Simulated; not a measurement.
# Ba3Br3Na3, PBE: a self-consistent calculation at fixed positions

Program: an electronic-structure code (development build), plane waves with its own PAW datasets. The cell is a known structure type with other elements put in, then strained and with its atoms displaced. It was generated, and needn't be a real material.

## Input

Lengths are in Å, energies in eV and positions fractional. Keys for the starting density, mixing and convergence are left out.

```yaml
crystal:
  lattice:
    - [4.266207, 7.406314, -0.002835]
    - [-4.279717, 7.414114, -0.010049]
    - [0.004248, -0.004381, 5.039188]
  atoms:
    - { symbol: Ba, position: [0.59814, 0.413581, 0.489107] }
    - { symbol: Ba, position: [0.41078, 0.989537, 0.491428] }
    - { symbol: Ba, position: [0.986012, 0.582232, 0.540089] }
    - { symbol: Br, position: [0.356419, 0.341877, 0.960195] }
    - { symbol: Br, position: [0.666348, 0.67161, 0.026647] }
    - { symbol: Na, position: [0.231843, 0.778619, 0.995137] }
    - { symbol: Na, position: [0.774837, 0.995323, 0.032617] }
    - { symbol: Na, position: [0.983932, 0.262142, 0.02077] }
    - { symbol: Br, position: [0.994607, 0.008143, 0.504132] }
kpoints:
  mp_grid: { grid: [3, 3, 4], shift: [0.5, 0.0, 0.5] }
magnetization:
  spin_polarized: false
scf:
  occupations: { method: fermi_dirac }
  lower_state_search: "off"
hamiltonian:
  pseudopotentials: { kind: paw }
  xc: pbe
basis:
  ecutwfc: 420
```

## Result

- Free energy: -30664.1297 eV per cell, -3407.1255 eV per atom (its zero depends on the PAW datasets)
- Energy extrapolated to zero smearing: -30663.9494 eV per cell
- Valence electrons: 78
- k-points at the start of the run: 18
- Spin: not polarised

Electrons near each atom are the smooth valence density's integral over a sphere (radii in Å: Ba 1.40, Br 1.40, Na 1.40). The spheres may overlap, only waves up to 11 Å⁻¹ are summed, and the values aren't ionic charges.

| Atom | Electrons |
|---|---|
| Ba 1 | 7.36 |
| Ba 2 | 7.35 |
| Ba 3 | 7.36 |
| Br 4 | 6.04 |
| Br 5 | 6.06 |
| Na 6 | 8.27 |
| Na 7 | 8.26 |
| Na 8 | 8.30 |
| Br 9 | 6.06 |

Long-wave Fourier components of the smooth valence density, as its integral over the cell times exp(-iG·r), in electrons:

| h k l | d, Å | Re | Im |
|---|---|---|---|
| 1 1 0 | 7.410 | 4.79 | -2.12 |
| 0 1 0 | 7.409 | 3.29 | 0.41 |
| 1 0 0 | 7.397 | 4.56 | 2.54 |
| 0 0 1 | 5.039 | 8.99 | -0.99 |
| 1 2 0 | 4.280 | 2.57 | 2.93 |
| 2 1 0 | 4.274 | 0.03 | -4.01 |
| 1 -1 0 | 4.273 | -0.69 | 1.92 |
| 0 1 -1 | 4.171 | 3.30 | 3.15 |
| 1 1 -1 | 4.170 | 5.96 | 2.37 |
| 1 0 1 | 4.166 | 6.99 | 0.54 |
| 1 1 1 | 4.164 | 2.18 | 0.02 |
| 1 0 -1 | 4.163 | 0.45 | -0.46 |
| 0 1 1 | 4.162 | 2.49 | -2.22 |
| 2 2 0 | 3.705 | 1.10 | 1.76 |

This state isn't known to be the ground state.
